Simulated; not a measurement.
# Sc5Pd4Si6, PBE: a self-consistent calculation at fixed positions

Program: an electronic-structure code (development build), plane waves with its own PAW datasets. The cell is strained, with displaced atoms. It was generated, and needn't be a real material.

## Input

Lengths are in Å, energies in eV and positions fractional. Keys for the starting density, mixing and convergence are left out.

```yaml
crystal:
  lattice:
    - [-1.974903, 4.690964, 6.463325]
    - [3.933315, 0.030291, -0.026759]
    - [2.046959, 4.481569, -6.291019]
  atoms:
    - { symbol: Sc, position: [0.994599, 0.996829, 0.994693] }
    - { symbol: Sc, position: [0.271787, 0.270951, 0.733375] }
    - { symbol: Sc, position: [0.722928, 0.721117, 0.270359] }
    - { symbol: Sc, position: [0.679012, 0.508969, 0.672413] }
    - { symbol: Sc, position: [0.317241, 0.502022, 0.327478] }
    - { symbol: Pd, position: [0.44452, 0.161133, 0.104581] }
    - { symbol: Pd, position: [0.894523, 0.140787, 0.567862] }
    - { symbol: Pd, position: [0.544491, 0.845752, 0.893192] }
    - { symbol: Pd, position: [0.096871, 0.838997, 0.441196] }
    - { symbol: Si, position: [0.735768, 0.350793, 0.023108] }
    - { symbol: Si, position: [0.98291, 0.355706, 0.270938] }
    - { symbol: Si, position: [0.288773, 0.624769, 0.980697] }
    - { symbol: Si, position: [0.012674, 0.636964, 0.733841] }
    - { symbol: Si, position: [0.411332, 0.908692, 0.595245] }
    - { symbol: Si, position: [0.586142, 0.082286, 0.409346] }
kpoints:
  mp_grid: { grid: [3, 5, 3], shift: [0.5, 0.5, 0.0] }
magnetization:
  spin_polarized: false
scf:
  occupations: { method: fermi_dirac }
  lower_state_search: "off"
hamiltonian:
  pseudopotentials: { kind: paw }
  xc: pbe
basis:
  ecutwfc: 420
```

## Result

- Free energy: -42397.8938 eV per cell, -2826.5263 eV per atom (its zero depends on the PAW datasets)
- Energy extrapolated to zero smearing: -42397.8232 eV per cell
- Valence electrons: 151
- k-points at the start of the run: 23
- Spin: not polarised

Electrons near each atom are the smooth valence density's integral over a sphere (radii in Å: Sc 1.40, Pd 1.40, Si 1.40). The spheres may overlap, only waves up to 11 Å⁻¹ are summed, and the values aren't ionic charges.

| Atom | Electrons |
|---|---|
| Sc 1 | 9.50 |
| Sc 2 | 9.87 |
| Sc 3 | 9.83 |
| Sc 4 | 9.82 |
| Sc 5 | 9.78 |
| Pd 6 | 17.83 |
| Pd 7 | 17.74 |
| Pd 8 | 17.83 |
| Pd 9 | 17.71 |
| Si 10 | 3.78 |
| Si 11 | 3.89 |
| Si 12 | 3.98 |
| Si 13 | 3.87 |
| Si 14 | 4.10 |
| Si 15 | 4.07 |

Long-wave Fourier components of the smooth valence density, as its integral over the cell times exp(-iG·r), in electrons:

| h k l | d, Å | Re | Im |
|---|---|---|---|
| 1 0 0 | 7.574 | -6.54 | -0.05 |
| 0 0 1 | 7.307 | -5.91 | 1.43 |
| 1 0 -1 | 6.360 | -25.0 | -1.57 |
| 1 0 1 | 4.583 | -36.9 | -0.61 |
| 2 0 -1 | 3.905 | 14.4 | 1.60 |
| 1 0 -2 | 3.794 | 6.64 | 0.20 |
| 2 0 0 | 3.787 | 15.0 | 2.45 |
| 1 -1 -1 | 3.772 | 10.8 | -0.17 |
| 0 1 0 | 3.742 | 19.0 | 1.14 |
| 0 0 2 | 3.654 | 10.9 | -0.16 |
| 0 1 1 | 3.635 | 12.0 | -0.08 |
| 1 -1 0 | 3.593 | 13.1 | 0.32 |
| 2 0 -2 | 3.180 | 4.34 | -0.78 |
| 2 -1 -1 | 3.167 | 3.98 | -1.36 |

This state isn't known to be the ground state.
